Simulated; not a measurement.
# Co4Ta4Pt4, PBE: a self-consistent calculation at fixed positions

Program: an electronic-structure code (development build), plane waves with its own PAW datasets. The cell is a known structure type with other elements put in, then strained and with its atoms displaced. It was generated, and needn't be a real material.

## Input

Lengths are in Å, energies in eV and positions fractional. Keys for the starting density, mixing and convergence are left out.

```yaml
crystal:
  lattice:
    - [6.091498, 0.04415, 0.042478]
    - [0.026201, 3.608766, 0.041175]
    - [0.04838, 0.079023, 7.058795]
  atoms:
    - { symbol: Co, position: [0.72529, 0.24877, 0.376651] }
    - { symbol: Co, position: [0.770504, 0.761359, 0.877411] }
    - { symbol: Co, position: [0.229917, 0.235006, 0.11202] }
    - { symbol: Co, position: [0.256146, 0.786302, 0.624885] }
    - { symbol: Ta, position: [0.956292, 0.252906, 0.678691] }
    - { symbol: Ta, position: [0.52972, 0.727778, 0.178718] }
    - { symbol: Ta, position: [0.480543, 0.26701, 0.829712] }
    - { symbol: Ta, position: [0.023139, 0.769311, 0.332892] }
    - { symbol: Pt, position: [0.348987, 0.231248, 0.436137] }
    - { symbol: Pt, position: [0.151745, 0.769435, 0.929499] }
    - { symbol: Pt, position: [0.864595, 0.255659, 0.070586] }
    - { symbol: Pt, position: [0.650405, 0.738414, 0.571929] }
kpoints:
  mp_grid: { grid: [3, 5, 3], shift: [0.0, 0.5, 0.0] }
magnetization:
  spin_polarized: false
scf:
  occupations: { method: fermi_dirac }
  lower_state_search: "off"
hamiltonian:
  pseudopotentials: { kind: paw }
  xc: pbe
basis:
  ecutwfc: 420
```

## Result

- Free energy: -110324.4547 eV per cell, -9193.7046 eV per atom (its zero depends on the PAW datasets)
- Energy extrapolated to zero smearing: -110324.2560 eV per cell
- Valence electrons: 192
- k-points at the start of the run: 23
- Spin: not polarised

Electrons near each atom are the smooth valence density's integral over a sphere (radii in Å: Co 1.39, Ta 1.40, Pt 1.40). The spheres may overlap, only waves up to 11 Å⁻¹ are summed, and the values aren't ionic charges.

| Atom | Electrons |
|---|---|
| Co 1 | 18.07 |
| Co 2 | 18.05 |
| Co 3 | 18.11 |
| Co 4 | 18.12 |
| Ta 5 | 11.53 |
| Ta 6 | 11.43 |
| Ta 7 | 11.47 |
| Ta 8 | 11.45 |
| Pt 9 | 17.71 |
| Pt 10 | 17.79 |
| Pt 11 | 17.74 |
| Pt 12 | 17.72 |

Long-wave Fourier components of the smooth valence density, as its integral over the cell times exp(-iG·r), in electrons:

| h k l | d, Å | Re | Im |
|---|---|---|---|
| 0 0 1 | 7.057 | 0.51 | 1.75 |
| 1 0 0 | 6.091 | 1.81 | 0.86 |
| 1 0 1 | 4.642 | 18.9 | -0.77 |
| 1 0 -1 | 4.580 | 18.7 | -2.06 |
| 0 1 0 | 3.608 | 6.01 | -0.48 |
| 0 0 2 | 3.529 | 16.9 | 0.47 |
| 0 1 1 | 3.242 | -31.4 | 0.22 |
| 0 1 -1 | 3.183 | 28.7 | -2.00 |
| 1 1 0 | 3.124 | 2.75 | -5.77 |
| 1 -1 0 | 3.085 | 2.83 | -7.24 |
| 1 0 2 | 3.071 | -19.0 | -5.07 |
| 2 0 0 | 3.045 | -36.8 | -1.57 |
| 1 0 -2 | 3.035 | 20.6 | -2.12 |
| 1 1 1 | 2.885 | -6.54 | 0.12 |

This state isn't known to be the ground state.
